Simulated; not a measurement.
# Zn2V4O8, PBE: a self-consistent calculation at fixed positions

Program: an electronic-structure code (development build), plane waves with its own PAW datasets. The cell matches entry 9009795 of the Crystallography Open Database, at 0.992 times its volume per atom.

## Input

Lengths are in Å, energies in eV and positions fractional. Keys for the starting density, mixing and convergence are left out.

```yaml
crystal:
  lattice:
    - [0.0, 4.184775, 4.184775]
    - [4.184775, 0.0, 4.184775]
    - [4.184775, 4.184775, 0.0]
  atoms:
    - { symbol: Zn, position: [0.0, 0.0, 0.0] }
    - { symbol: Zn, position: [0.25, 0.25, 0.25] }
    - { symbol: V, position: [0.625, 0.625, 0.625] }
    - { symbol: V, position: [0.125, 0.625, 0.625] }
    - { symbol: V, position: [0.625, 0.625, 0.125] }
    - { symbol: V, position: [0.625, 0.125, 0.625] }
    - { symbol: O, position: [0.389, 0.389, 0.389] }
    - { symbol: O, position: [0.417, 0.861, 0.861] }
    - { symbol: O, position: [0.389, 0.389, 0.833] }
    - { symbol: O, position: [0.861, 0.417, 0.861] }
    - { symbol: O, position: [0.833, 0.389, 0.389] }
    - { symbol: O, position: [0.861, 0.861, 0.861] }
    - { symbol: O, position: [0.389, 0.833, 0.389] }
    - { symbol: O, position: [0.861, 0.861, 0.417] }
kpoints:
  mp_grid: { grid: [4, 4, 4], shift: [0.0, 0.0, 0.0] }
magnetization:
  spin_polarized: false
scf:
  occupations: { method: fermi_dirac }
  lower_state_search: "off"
hamiltonian:
  pseudopotentials: { kind: paw }
  xc: pbe
basis:
  ecutwfc: 420
```

## Result

- Free energy: -22834.2997 eV per cell, -1631.0214 eV per atom (its zero depends on the PAW datasets)
- Energy extrapolated to zero smearing: -22834.0536 eV per cell
- Valence electrons: 124
- k-points at the start of the run: 8
- Spin: not polarised

Electrons near each atom are the smooth valence density's integral over a sphere (radii in Å: Zn 1.40, V 1.40, O 0.95). The spheres may overlap, only waves up to 11 Å⁻¹ are summed, and the values aren't ionic charges.

| Atom | Electrons |
|---|---|
| Zn 1 | 11.54 |
| Zn 2 | 11.54 |
| V 3 | 13.10 |
| V 4 | 13.10 |
| V 5 | 13.10 |
| V 6 | 13.10 |
| O 7 | 5.77 |
| O 8 | 5.77 |
| O 9 | 5.77 |
| O 10 | 5.77 |
| O 11 | 5.77 |
| O 12 | 5.77 |
| O 13 | 5.77 |
| O 14 | 5.77 |

Long-wave Fourier components of the smooth valence density, as its integral over the cell times exp(-iG·r), in electrons:

| h k l | d, Å | Re | Im |
|---|---|---|---|
| 0 0 1 | 4.832 | -8.83 | 8.83 |
| 0 1 0 | 4.832 | -8.83 | 8.83 |
| 1 0 0 | 4.832 | -8.83 | 8.83 |
| 1 1 1 | 4.832 | -8.83 | -8.83 |
| 1 2 1 | 2.959 | 17.7 | 0.00 |
| 2 1 1 | 2.959 | 17.7 | 0.00 |
| 0 1 -1 | 2.959 | 17.7 | 0.00 |
| 1 0 -1 | 2.959 | 17.7 | 0.00 |
| 1 1 2 | 2.959 | 17.7 | 0.00 |
| 1 -1 0 | 2.959 | 17.7 | 0.00 |
| 0 1 2 | 2.523 | 16.9 | 16.9 |
| 0 2 1 | 2.523 | 16.9 | 16.9 |
| 1 0 2 | 2.523 | 16.9 | 16.9 |
| 1 1 -1 | 2.523 | 16.9 | -16.9 |

This state isn't known to be the ground state.
